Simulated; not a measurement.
# NaVSe2, HSE06: a self-consistent calculation at fixed positions

Program: an electronic-structure code (development build), plane waves with its own PAW datasets. The cell is a known structure type with other elements put in, at an estimated volume. It was generated, and needn't be a real material.

## Input

Lengths are in Å, energies in eV and positions fractional. Keys for the starting density, mixing and convergence are left out.

```yaml
crystal:
  lattice:
    - [1.862514, 3.225963, 0.0]
    - [-1.862514, 3.225963, 0.0]
    - [0.0, -2.150642, 6.785424]
  atoms:
    - { symbol: Na, position: [0.5, 0.5, 0.5] }
    - { symbol: V, position: [0.0, 0.0, 0.0], spin: 2.0 }
    - { symbol: Se, position: [0.2656, 0.2656, 0.7968] }
    - { symbol: Se, position: [0.7344, 0.7344, 0.2032] }
kpoints:
  mp_grid: { grid: [6, 6, 3], shift: [0, 0, 0] }
magnetization:
  spin_polarized: true
scf:
  occupations: { method: fermi_dirac }
hamiltonian:
  pseudopotentials: { kind: paw }
  xc: hse06
basis:
  ecutwfc: 420
```

## Result

- Free energy: -15343.4066 eV per cell, -3835.8516 eV per atom (its zero depends on the PAW datasets)
- Energy extrapolated to zero smearing: -15343.4065 eV per cell
- Valence electrons: 54
- k-points at the start of the run: 34
- Spin: collinear
- Total spin moment of the cell: about 2.0 μB

Electrons near each atom are the smooth valence density's integral over a sphere (radii in Å: Na 1.40, V 1.40, Se 1.40). The spheres may overlap, only waves up to 11 Å⁻¹ are summed, and the values aren't ionic charges. The spin moments are the program's own, from other spheres that don't overlap.

| Atom | Electrons | Spin moment, μB |
|---|---|---|
| Na 1 | 8.29 | 0.00 |
| V 2 | 12.07 | 1.85 |
| Se 3 | 15.21 | -0.04 |
| Se 4 | 15.21 | -0.04 |

Long-wave Fourier components of the smooth valence density, as its integral over the cell times exp(-iG·r), in electrons:

| h k l | d, Å | Re | Im |
|---|---|---|---|
| 0 0 1 | 6.785 | 11.9 | 0.00 |
| 0 0 2 | 3.393 | -3.71 | 0.00 |
| 1 0 0 | 3.186 | -0.45 | 0.00 |
| 0 1 0 | 3.186 | -0.45 | 0.00 |
| 1 1 -1 | 3.186 | -0.45 | 0.00 |
| 1 0 -1 | 3.075 | -6.71 | 0.00 |
| 0 1 -1 | 3.075 | -6.71 | 0.00 |
| 1 1 0 | 3.075 | -6.71 | 0.00 |
| 0 1 1 | 2.725 | 32.9 | 0.00 |
| 1 0 1 | 2.725 | 32.9 | 0.00 |
| 1 1 -2 | 2.725 | 32.9 | 0.00 |
| 0 1 -2 | 2.528 | -7.99 | 0.00 |
| 1 0 -2 | 2.528 | -7.99 | 0.00 |
| 1 1 1 | 2.528 | -7.99 | 0.00 |

This state isn't known to be the ground state.
